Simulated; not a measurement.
# PtNiF6, r2SCAN +U: a self-consistent calculation at fixed positions

Program: an electronic-structure code (development build), plane waves with its own PAW datasets. The cell is a known structure type with other elements put in, then strained and with its atoms displaced. It was generated, and needn't be a real material.

## Input

Lengths are in Å, energies in eV and positions fractional. Keys for the starting density, mixing and convergence are left out.

```yaml
crystal:
  lattice:
    - [5.042336, -0.008502, -0.016693]
    - [-2.528532, 4.340104, -0.02156]
    - [-0.01046, -2.922359, 4.637136]
  atoms:
    - { symbol: Pt, position: [0.002102, 0.005129, 0.997174] }
    - { symbol: Ni, position: [0.518665, 0.012027, 0.490378] }
    - { symbol: F, position: [0.253958, 0.899486, 0.753038] }
    - { symbol: F, position: [0.889759, 0.142442, 0.772285] }
    - { symbol: F, position: [0.637046, 0.504084, 0.743135] }
    - { symbol: F, position: [0.761999, 0.13276, 0.251159] }
    - { symbol: F, position: [0.116347, 0.906087, 0.24384] }
    - { symbol: F, position: [0.359418, 0.484831, 0.233747] }
kpoints:
  mp_grid: { grid: [4, 5, 4], shift: [0.5, 0.0, 0.0] }
magnetization:
  spin_polarized: true
scf:
  occupations: { method: fermi_dirac }
hamiltonian:
  pseudopotentials: { kind: paw }
  xc: r2scan
  hubbard:
    projectors: all-electron-ortho-atomic
    sites: [{ species: Ni, l: d, u_eff: 3.75 }]
basis:
  ecutwfc: 500
```

## Result

- Free energy: -23236.7892 eV per cell, -2904.5986 eV per atom (its zero depends on the PAW datasets)
- Energy extrapolated to zero smearing: -23236.7892 eV per cell
- Valence electrons: 78
- k-points at the start of the run: 40
- Spin: collinear
- Total spin moment of the cell: about 2.0 μB

Electrons near each atom are the smooth valence density's integral over a sphere (radii in Å: Pt 1.40, Ni 1.38, F 0.96). The spheres may overlap, only waves up to 11 Å⁻¹ are summed, and the values aren't ionic charges. The spin moments are the program's own, from other spheres that don't overlap.

| Atom | Electrons | Spin moment, μB |
|---|---|---|
| Pt 1 | 18.04 | 0.02 |
| Ni 2 | 17.53 | 1.74 |
| F 3 | 6.76 | 0.02 |
| F 4 | 6.81 | 0.02 |
| F 5 | 6.79 | 0.02 |
| F 6 | 6.78 | 0.02 |
| F 7 | 6.83 | 0.02 |
| F 8 | 6.81 | 0.02 |

Eigenvalues of the Hubbard occupation matrices (spin up; spin down):

- Ni 2 3d: 0.99 0.99 1.00 1.00 1.00; 0.08 0.09 1.00 1.00 1.00

Long-wave Fourier components of the smooth valence density, as its integral over the cell times exp(-iG·r), in electrons:

| h k l | d, Å | Re | Im |
|---|---|---|---|
| 0 0 1 | 4.617 | 0.08 | -0.68 |
| 1 -1 0 | 4.162 | 0.11 | 0.44 |
| 0 1 -1 | 4.154 | -0.49 | 1.40 |
| 1 0 0 | 4.137 | 0.01 | 1.31 |
| 1 0 -1 | 3.706 | 32.0 | -2.77 |
| 1 -1 1 | 3.695 | 32.9 | 0.54 |
| 0 1 0 | 3.652 | 32.1 | -4.13 |
| 0 1 -2 | 2.724 | 16.1 | -3.28 |
| 1 -1 -1 | 2.711 | 17.3 | 0.77 |
| 1 0 1 | 2.693 | 18.4 | -1.58 |
| 2 -1 0 | 2.521 | 9.04 | -2.55 |
| 1 -2 1 | 2.511 | 7.15 | -0.13 |
| 1 1 -1 | 2.504 | 6.58 | -2.53 |
| 1 0 -2 | 2.350 | -3.07 | 1.07 |

This state isn't known to be the ground state.
